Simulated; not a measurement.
# P8Eu8Au8, PBE: a self-consistent calculation at fixed positions

Program: an electronic-structure code (development build), plane waves with its own PAW datasets. The cell is a slab in vacuum. It was generated, and needn't be a real material.

## Input

Lengths are in Å, energies in eV and positions fractional. Keys for the starting density, mixing and convergence are left out.

```yaml
crystal:
  lattice:
    - [8.380556, 0.0, 0.0]
    - [-0.023829, -4.319598, 0.0]
    - [0.0, 0.0, 27.136046]
  atoms:
    - { symbol: P, position: [0.255395, 0.790682, 0.024219] }
    - { symbol: P, position: [0.219733, 0.172692, 0.169671] }
    - { symbol: P, position: [0.229712, 0.674149, 0.301987] }
    - { symbol: P, position: [0.207194, 0.110813, 0.447676] }
    - { symbol: P, position: [0.753185, 0.703619, 0.117348] }
    - { symbol: P, position: [0.694373, 0.184952, 0.256295] }
    - { symbol: P, position: [0.73081, 0.702493, 0.401304] }
    - { symbol: P, position: [0.700331, 0.127804, 0.531097] }
    - { symbol: Eu, position: [0.012893, 0.26108, 0.071705] }
    - { symbol: Eu, position: [0.990131, 0.679608, 0.207401] }
    - { symbol: Eu, position: [0.987848, 0.151885, 0.351755] }
    - { symbol: Eu, position: [0.945468, 0.652871, 0.493447] }
    - { symbol: Eu, position: [0.505281, 0.226133, 0.066985] }
    - { symbol: Eu, position: [0.497109, 0.668434, 0.21354] }
    - { symbol: Eu, position: [0.448222, 0.167784, 0.347358] }
    - { symbol: Eu, position: [0.431949, 0.658989, 0.489147] }
    - { symbol: Au, position: [0.772823, 0.72655, 0.025782] }
    - { symbol: Au, position: [0.702118, 0.191071, 0.163479] }
    - { symbol: Au, position: [0.705515, 0.70647, 0.300807] }
    - { symbol: Au, position: [0.713316, 0.153197, 0.443734] }
    - { symbol: Au, position: [0.250506, 0.756719, 0.109519] }
    - { symbol: Au, position: [0.206075, 0.233049, 0.256246] }
    - { symbol: Au, position: [0.210428, 0.66218, 0.402807] }
    - { symbol: Au, position: [0.203524, 0.117033, 0.536984] }
kpoints:
  mp_grid: { grid: [2, 4, 1], shift: [0.0, 0.5, 0.0] }
magnetization:
  spin_polarized: false
scf:
  occupations: { method: fermi_dirac }
  lower_state_search: "off"
hamiltonian:
  pseudopotentials: { kind: paw }
  xc: pbe
basis:
  ecutwfc: 420
```

## Result

- Free energy: -181334.3714 eV per cell, -7555.5988 eV per atom (its zero depends on the PAW datasets)
- Energy extrapolated to zero smearing: -181330.8095 eV per cell
- Valence electrons: 328
- k-points at the start of the run: 4
- Spin: not polarised

Electrons near each atom are the smooth valence density's integral over a sphere (radii in Å: P 1.39, Eu 1.40, Au 1.40). The spheres may overlap, only waves up to 11 Å⁻¹ are summed, and the values aren't ionic charges.

| Atom | Electrons |
|---|---|
| P 1 | 4.39 |
| P 2 | 4.61 |
| P 3 | 4.64 |
| P 4 | 4.76 |
| P 5 | 4.54 |
| P 6 | 4.64 |
| P 7 | 4.60 |
| P 8 | 4.34 |
| Eu 9 | 14.66 |
| Eu 10 | 14.69 |
| Eu 11 | 14.68 |
| Eu 12 | 14.66 |
| Eu 13 | 14.65 |
| Eu 14 | 14.74 |
| Eu 15 | 14.68 |
| Eu 16 | 14.68 |
| Au 17 | 17.79 |
| Au 18 | 17.97 |
| Au 19 | 17.95 |
| Au 20 | 18.09 |
| Au 21 | 18.02 |
| Au 22 | 18.12 |
| Au 23 | 18.02 |
| Au 24 | 17.83 |

Long-wave Fourier components of the smooth valence density, as the integral over the cell of the density times exp(-iG·r), in electrons:

| h k l | d, Å | Re | Im |
|---|---|---|---|
| 0 0 1 | 27.136 | -34.2 | -178 |
| 0 0 2 | 13.568 | 34.3 | -14.1 |
| 0 0 3 | 9.045 | -29.5 | -44.1 |
| 1 0 0 | 8.380 | 2.85 | -5.44 |
| 1 0 1 | 8.007 | -2.63 | 22.8 |
| 1 0 -1 | 8.007 | -4.75 | 15.5 |
| 1 0 2 | 7.130 | 4.95 | -0.82 |
| 1 0 -2 | 7.130 | 10.5 | 0.22 |
| 0 0 4 | 6.784 | 29.2 | -23.5 |
| 1 0 3 | 6.147 | 5.58 | 9.80 |
| 1 0 -3 | 6.147 | -5.54 | 10.6 |
| 0 0 5 | 5.427 | -21.6 | -23.3 |
| 1 0 4 | 5.273 | -13.7 | 7.75 |
| 1 0 -4 | 5.273 | 15.5 | 14.9 |

This state isn't known to be the ground state. Spin polarisation was switched off, and a magnetic state may lie much lower.
